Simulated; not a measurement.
# Si2LuB2, PBE with spin-orbit coupling: a self-consistent calculation at fixed positions

Program: an electronic-structure code (development build), plane waves with its own PAW datasets. The cell is a known structure type with other elements put in, at an estimated volume. It was generated, and needn't be a real material.

## Input

Lengths are in Å, energies in eV and positions fractional. Keys for the starting density, mixing and convergence are left out.

```yaml
crystal:
  lattice:
    - [0.0, 3.796991, 0.0]
    - [3.796991, 0.0, 0.0]
    - [1.898495, 1.898495, -4.659727]
  atoms:
    - { symbol: Si, position: [0.362, 0.362, 0.276] }
    - { symbol: Si, position: [0.638, 0.638, 0.724] }
    - { symbol: Lu, position: [0.0, 0.0, 0.0] }
    - { symbol: B, position: [0.75, 0.25, 0.5] }
    - { symbol: B, position: [0.25, 0.75, 0.5] }
kpoints:
  mp_grid: { grid: [5, 5, 4], shift: [0.0, 0.0, 0.0] }
magnetization:
  noncollinear: true
  spin_orbit: true
scf:
  occupations: { method: fermi_dirac }
hamiltonian:
  pseudopotentials: { kind: paw_fr }
  xc: pbe
basis:
  ecutwfc: 420
```

## Result

- Free energy: -16331.6209 eV per cell, -3266.3242 eV per atom (its zero depends on the PAW datasets)
- Energy extrapolated to zero smearing: -16331.5832 eV per cell
- Valence electrons: 39
- k-points at the start of the run: 33
- Spin: spinor wavefunctions, with every site's spin moment under 0.01 μB

Electrons near each atom are the smooth valence density's integral over a sphere (radii in Å: Si 1.40, Lu 1.40, B 1.15). The spheres may overlap, only waves up to 11 Å⁻¹ are summed, and the values aren't ionic charges.

| Atom | Electrons |
|---|---|
| Si 1 | 3.77 |
| Si 2 | 3.77 |
| Lu 3 | 22.92 |
| B 4 | 2.78 |
| B 5 | 2.78 |

Long-wave Fourier components of the smooth valence density, as its integral over the cell times exp(-iG·r), in electrons:

| h k l | d, Å | Re | Im |
|---|---|---|---|
| 0 0 1 | 4.660 | 15.8 | 0.00 |
| 0 1 0 | 3.516 | 16.6 | 0.00 |
| 0 1 1 | 3.516 | 16.6 | 0.00 |
| 1 0 0 | 3.516 | 16.6 | 0.00 |
| 1 0 1 | 3.516 | 16.6 | 0.00 |
| 1 1 1 | 2.685 | 15.1 | 0.00 |
| 1 -1 0 | 2.685 | 15.1 | 0.00 |
| 0 1 2 | 2.404 | 15.5 | 0.00 |
| 0 1 -1 | 2.404 | 15.5 | 0.00 |
| 1 0 2 | 2.404 | 15.5 | 0.00 |
| 1 0 -1 | 2.404 | 15.5 | 0.00 |
| 0 0 2 | 2.330 | 15.2 | 0.00 |
| 1 1 0 | 2.326 | 15.9 | 0.00 |
| 1 1 2 | 2.326 | 15.9 | 0.00 |

This state isn't known to be the ground state.
